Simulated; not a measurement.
# Sc2Be2O8, a composed functional: a self-consistent calculation at fixed positions

Program: an electronic-structure code (development build), plane waves with its own PAW datasets. The cell is a known structure type with other elements put in, then strained and with its atoms displaced. It was generated, and needn't be a real material.

## Input

Lengths are in Å, energies in eV and positions fractional. Keys for the starting density, mixing and convergence are left out.

```yaml
crystal:
  lattice:
    - [-3.281071, 3.329959, 2.956943]
    - [3.274322, -3.287092, 2.901976]
    - [3.249235, 3.255256, -2.909452]
  atoms:
    - { symbol: Sc, position: [0.018816, 0.010521, 0.019571] }
    - { symbol: Sc, position: [0.762888, 0.279349, 0.502617] }
    - { symbol: Be, position: [0.50736, 0.507542, 0.011075] }
    - { symbol: Be, position: [0.282651, 0.753417, 0.522281] }
    - { symbol: O, position: [0.532086, 0.31912, 0.186147] }
    - { symbol: O, position: [0.057253, 0.369142, 0.293029] }
    - { symbol: O, position: [0.131718, 0.320991, 0.814334] }
    - { symbol: O, position: [0.055521, 0.761459, 0.686196] }
    - { symbol: O, position: [0.231052, 0.927438, 0.296018] }
    - { symbol: O, position: [0.672399, 0.490752, 0.801905] }
    - { symbol: O, position: [0.634435, 0.916109, 0.695316] }
    - { symbol: O, position: [0.683453, 0.869868, 0.205681] }
kpoints:
  mp_grid: { grid: [4, 4, 4], shift: [0.0, 0.0, 0.5] }
magnetization:
  spin_polarized: false
scf:
  occupations: { method: fermi_dirac }
  lower_state_search: "off"
hamiltonian:
  pseudopotentials: { kind: paw }
  xc: { exchange: { slater: 0.31, pbe: 0.69 }, correlation: lda }
basis:
  ecutwfc: 420
```

## Result

- Free energy: -9013.3405 eV per cell, -751.1117 eV per atom (its zero depends on the PAW datasets)
- Energy extrapolated to zero smearing: -9013.0793 eV per cell
- Valence electrons: 74
- k-points at the start of the run: 32
- Spin: not polarised

Electrons near each atom are the smooth valence density's integral over a sphere (radii in Å: Sc 1.40, Be 1.31, O 0.95). The spheres may overlap, only waves up to 11 Å⁻¹ are summed, and the values aren't ionic charges.

| Atom | Electrons |
|---|---|
| Sc 1 | 10.35 |
| Sc 2 | 10.18 |
| Be 3 | 4.47 |
| Be 4 | 3.75 |
| O 5 | 5.61 |
| O 6 | 5.60 |
| O 7 | 5.53 |
| O 8 | 5.57 |
| O 9 | 5.55 |
| O 10 | 5.56 |
| O 11 | 5.57 |
| O 12 | 5.55 |

Long-wave Fourier components of the smooth valence density, as its integral over the cell times exp(-iG·r), in electrons:

| h k l | d, Å | Re | Im |
|---|---|---|---|
| 1 -1 0 | 4.657 | 1.30 | -1.28 |
| 0 0 1 | 4.612 | 0.51 | -1.23 |
| 1 0 0 | 4.409 | 8.29 | 7.87 |
| 1 0 -1 | 4.364 | 6.42 | -7.61 |
| 0 1 0 | 4.354 | 5.48 | -7.03 |
| 0 1 -1 | 4.346 | 8.86 | 6.92 |
| 1 -1 1 | 3.292 | 18.3 | 1.09 |
| 1 -1 -1 | 3.262 | 18.7 | -0.49 |
| 1 1 -1 | 2.929 | 1.31 | 1.70 |
| 2 -1 0 | 2.650 | -1.33 | 0.76 |
| 2 -1 -1 | 2.632 | -1.12 | 0.00 |
| 1 0 1 | 2.631 | -1.72 | -1.43 |
| 1 -2 1 | 2.621 | -4.08 | -2.53 |
| 1 -2 0 | 2.615 | 1.18 | 0.56 |

This state isn't known to be the ground state.
